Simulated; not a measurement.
# Os2Sb4, PBE: a self-consistent calculation at fixed positions

Program: an electronic-structure code (development build), plane waves with its own PAW datasets. The cell is strained, with displaced atoms. It was generated, and needn't be a real material.

## Input

Lengths are in Å, energies in eV and positions fractional. Keys for the starting density, mixing and convergence are left out.

```yaml
crystal:
  lattice:
    - [5.827968, -0.008672, 0.007059]
    - [-0.009761, 6.50689, -0.013449]
    - [0.003815, -0.006457, 3.112512]
  atoms:
    - { symbol: Os, position: [0.018098, 0.025413, 0.040605] }
    - { symbol: Os, position: [0.544622, 0.538536, 0.516137] }
    - { symbol: Sb, position: [0.1594, 0.347361, 0.953059] }
    - { symbol: Sb, position: [0.884457, 0.618949, 0.053209] }
    - { symbol: Sb, position: [0.628249, 0.130317, 0.583833] }
    - { symbol: Sb, position: [0.3342, 0.820431, 0.48869] }
kpoints:
  mp_grid: { grid: [3, 3, 6], shift: [0.0, 0.5, 0.5] }
magnetization:
  spin_polarized: false
scf:
  occupations: { method: fermi_dirac }
  lower_state_search: "off"
hamiltonian:
  pseudopotentials: { kind: paw }
  xc: pbe
basis:
  ecutwfc: 420
```

## Result

- Free energy: -48701.4996 eV per cell, -8116.9166 eV per atom (its zero depends on the PAW datasets)
- Energy extrapolated to zero smearing: -48701.4815 eV per cell
- Valence electrons: 92
- k-points at the start of the run: 27
- Spin: not polarised

Electrons near each atom are the smooth valence density's integral over a sphere (radii in Å: Os 1.40, Sb 1.40). The spheres may overlap, only waves up to 11 Å⁻¹ are summed, and the values aren't ionic charges.

| Atom | Electrons |
|---|---|
| Os 1 | 15.09 |
| Os 2 | 15.29 |
| Sb 3 | 13.66 |
| Sb 4 | 13.60 |
| Sb 5 | 13.26 |
| Sb 6 | 13.69 |

Long-wave Fourier components of the smooth valence density, as its integral over the cell times exp(-iG·r), in electrons:

| h k l | d, Å | Re | Im |
|---|---|---|---|
| 0 1 0 | 6.507 | -2.31 | 1.59 |
| 1 0 0 | 5.828 | 1.56 | -1.78 |
| 1 -1 0 | 4.348 | 4.93 | 0.15 |
| 1 1 0 | 4.335 | 6.54 | -6.72 |
| 0 2 0 | 3.253 | 8.92 | -10.4 |
| 0 0 1 | 3.112 | 0.12 | 2.15 |
| 2 0 0 | 2.914 | 8.88 | -7.09 |
| 1 -2 0 | 2.844 | -21.9 | 6.47 |
| 1 2 0 | 2.837 | 27.5 | 9.86 |
| 0 1 -1 | 2.812 | -9.52 | -7.16 |
| 0 1 1 | 2.803 | 4.26 | -6.53 |
| 1 0 1 | 2.748 | 35.0 | -8.95 |
| 1 0 -1 | 2.743 | 35.3 | 3.43 |
| 2 -1 0 | 2.662 | 23.1 | -2.30 |

This state isn't known to be the ground state.
